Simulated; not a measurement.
# Al8Hg4S16, r2SCAN: a self-consistent calculation at fixed positions

Program: an electronic-structure code (development build), plane waves with its own PAW datasets. The cell is strained, with displaced atoms. It was generated, and needn't be a real material.

## Input

Lengths are in Å, energies in eV and positions fractional. Keys for the starting density, mixing and convergence are left out.

```yaml
crystal:
  lattice:
    - [-2.625568, 2.652274, 4.999528]
    - [8.01863, 2.685296, 5.05778]
    - [2.65859, 8.016375, -5.013719]
  atoms:
    - { symbol: Al, position: [0.014265, 0.226101, 0.256687] }
    - { symbol: Al, position: [0.480429, 0.781147, 0.230105] }
    - { symbol: Al, position: [0.502268, 0.249905, 0.73959] }
    - { symbol: Al, position: [0.028107, 0.733528, 0.753207] }
    - { symbol: Hg, position: [0.998104, 0.988671, 0.017526] }
    - { symbol: Hg, position: [0.48499, 0.520815, 0.990568] }
    - { symbol: Hg, position: [0.520506, 0.008874, 0.492793] }
    - { symbol: Hg, position: [0.030228, 0.513368, 0.493557] }
    - { symbol: Al, position: [0.984137, 0.125499, 0.608025] }
    - { symbol: Al, position: [0.491758, 0.601882, 0.597151] }
    - { symbol: Al, position: [0.481146, 0.122271, 0.105773] }
    - { symbol: Al, position: [0.986815, 0.631302, 0.12631] }
    - { symbol: S, position: [0.161234, 0.180899, 0.080298] }
    - { symbol: S, position: [0.62132, 0.727652, 0.05696] }
    - { symbol: S, position: [0.608383, 0.205715, 0.556958] }
    - { symbol: S, position: [0.103991, 0.713554, 0.561619] }
    - { symbol: S, position: [0.105127, 0.061114, 0.436962] }
    - { symbol: S, position: [0.570037, 0.568974, 0.424215] }
    - { symbol: S, position: [0.604737, 0.050645, 0.934887] }
    - { symbol: S, position: [0.127415, 0.564257, 0.920387] }
    - { symbol: S, position: [0.6601, 0.42519, 0.781128] }
    - { symbol: S, position: [0.103923, 0.92595, 0.799471] }
    - { symbol: S, position: [0.13067, 0.422231, 0.320748] }
    - { symbol: S, position: [0.66797, 0.934412, 0.313544] }
    - { symbol: S, position: [0.127204, 0.299224, 0.711891] }
    - { symbol: S, position: [0.63472, 0.787385, 0.723911] }
    - { symbol: S, position: [0.605141, 0.304018, 0.202468] }
    - { symbol: S, position: [0.098103, 0.782573, 0.218325] }
kpoints:
  mp_grid: { grid: [3, 2, 2], shift: [0.5, 0.0, 0.5] }
magnetization:
  spin_polarized: false
scf:
  occupations: { method: cold, width: 0.0552 }
  lower_state_search: "off"
hamiltonian:
  pseudopotentials: { kind: paw }
  xc: r2scan
basis:
  ecutwfc: 500
```

## Result

- Free energy: -74146.4731 eV per cell, -2648.0883 eV per atom (its zero depends on the PAW datasets)
- Energy extrapolated to zero smearing: -74146.4731 eV per cell
- Valence electrons: 200
- k-points at the start of the run: 6
- Spin: not polarised

Electrons near each atom are the smooth valence density's integral over a sphere (radii in Å: Al 1.40, Hg 1.40, S 1.32). The spheres may overlap, only waves up to 11 Å⁻¹ are summed, and the values aren't ionic charges.

| Atom | Electrons |
|---|---|
| Al 1 | 2.56 |
| Al 2 | 2.38 |
| Al 3 | 2.64 |
| Al 4 | 3.11 |
| Hg 5 | 18.79 |
| Hg 6 | 18.82 |
| Hg 7 | 18.86 |
| Hg 8 | 18.90 |
| Al 9 | 2.46 |
| Al 10 | 2.76 |
| Al 11 | 2.92 |
| Al 12 | 2.48 |
| S 13 | 5.75 |
| S 14 | 5.56 |
| S 15 | 5.70 |
| S 16 | 5.67 |
| S 17 | 5.68 |
| S 18 | 5.60 |
| S 19 | 5.57 |
| S 20 | 5.79 |
| S 21 | 5.49 |
| S 22 | 5.53 |
| S 23 | 5.61 |
| S 24 | 5.54 |
| S 25 | 5.43 |
| S 26 | 5.31 |
| S 27 | 5.35 |
| S 28 | 5.59 |

Long-wave Fourier components of the smooth valence density, as the integral over the cell of the density times exp(-iG·r), in electrons:

| h k l | d, Å | Re | Im |
|---|---|---|---|
| 0 1 0 | 9.446 | 1.73 | 5.30 |
| 0 0 1 | 9.431 | -2.00 | -2.38 |
| 0 1 1 | 7.559 | 1.66 | 0.08 |
| 0 1 -1 | 6.041 | 2.57 | 9.20 |
| 1 0 0 | 5.986 | 0.26 | -2.94 |
| 1 1 0 | 5.661 | 0.10 | 12.8 |
| 1 0 -1 | 5.636 | -0.52 | 1.65 |
| 1 1 -1 | 5.017 | 53.2 | -8.35 |
| 0 2 0 | 4.723 | 52.1 | -10.1 |
| 0 0 2 | 4.715 | 53.3 | -0.36 |
| 1 1 1 | 4.705 | 53.4 | -1.59 |
| 1 -1 -1 | 4.680 | 54.4 | -1.19 |
| 0 2 1 | 4.653 | -1.89 | 0.71 |
| 0 1 2 | 4.648 | -0.07 | -1.95 |

This state isn't known to be the ground state.
